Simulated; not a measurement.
# Ag3BO3, Hartree-Fock: a self-consistent calculation at fixed positions

Program: an electronic-structure code (development build), plane waves with its own PAW datasets. The cell is strained, with displaced atoms. It was generated, and needn't be a real material.

## Input

Lengths are in Å, energies in eV and positions fractional. Keys for the starting density, mixing and convergence are left out.

```yaml
crystal:
  lattice:
    - [5.082037, 2.960776, 1.125655]
    - [-5.016307, 2.836971, 1.150838]
    - [-0.074354, -5.809088, 1.166927]
  atoms:
    - { symbol: Ag, position: [0.497558, 0.506814, 0.01188] }
    - { symbol: Ag, position: [0.942407, 0.46746, 0.451402] }
    - { symbol: Ag, position: [0.497637, 0.980534, 0.461758] }
    - { symbol: B, position: [0.967023, 0.968698, 0.975422] }
    - { symbol: O, position: [0.803478, 0.088833, 0.958678] }
    - { symbol: O, position: [0.981644, 0.82831, 0.103851] }
    - { symbol: O, position: [0.170641, 0.026113, 0.91855] }
kpoints:
  mp_grid: { grid: [3, 3, 3], shift: [0, 0, 0] }
magnetization:
  spin_polarized: false
scf:
  occupations: { method: fermi_dirac }
hamiltonian:
  pseudopotentials: { kind: paw }
  xc: hf
basis:
  ecutwfc: 420
```

## Result

The hybrid ran on the mesh above. Its free energy and density were then corrected to a 6×6×6 mesh, by adding the change that a PBE run showed between the two meshes.

- Free energy: -24430.4708 eV per cell, -3490.0673 eV per atom (its zero depends on the PAW datasets)
- Valence electrons: 78
- k-points at the start of the run: 14
- Spin: not polarised

Electrons near each atom are the smooth valence density's integral over a sphere (radii in Å: Ag 1.40, B 1.15, O 0.95). The spheres may overlap, only waves up to 11 Å⁻¹ are summed, and the values aren't ionic charges.

| Atom | Electrons |
|---|---|
| Ag 1 | 17.97 |
| Ag 2 | 17.97 |
| Ag 3 | 17.99 |
| B 4 | 5.36 |
| O 5 | 5.91 |
| O 6 | 5.99 |
| O 7 | 5.99 |

Long-wave Fourier components of the smooth valence density, as its integral over the cell times exp(-iG·r), in electrons:

| h k l | d, Å | Re | Im |
|---|---|---|---|
| 1 0 -1 | 5.086 | -7.37 | -2.92 |
| 1 -1 0 | 5.048 | -8.50 | -3.42 |
| 0 1 -1 | 4.979 | -6.78 | -2.22 |
| 0 0 1 | 3.209 | 1.55 | -7.34 |
| 0 1 0 | 3.200 | -0.79 | 0.65 |
| 1 0 0 | 3.200 | -4.27 | 5.42 |
| 2 -1 -1 | 2.943 | -14.5 | 3.02 |
| 1 1 -2 | 2.902 | -12.9 | 6.31 |
| 1 -2 1 | 2.881 | -14.6 | -4.10 |
| 1 -1 -1 | 2.725 | 40.5 | -5.63 |
| 1 1 -1 | 2.692 | 37.6 | 4.18 |
| 1 -1 1 | 2.692 | 36.6 | 4.60 |
| 2 0 -2 | 2.543 | 27.5 | 6.45 |
| 2 -2 0 | 2.524 | 27.2 | -7.16 |

This state isn't known to be the ground state.
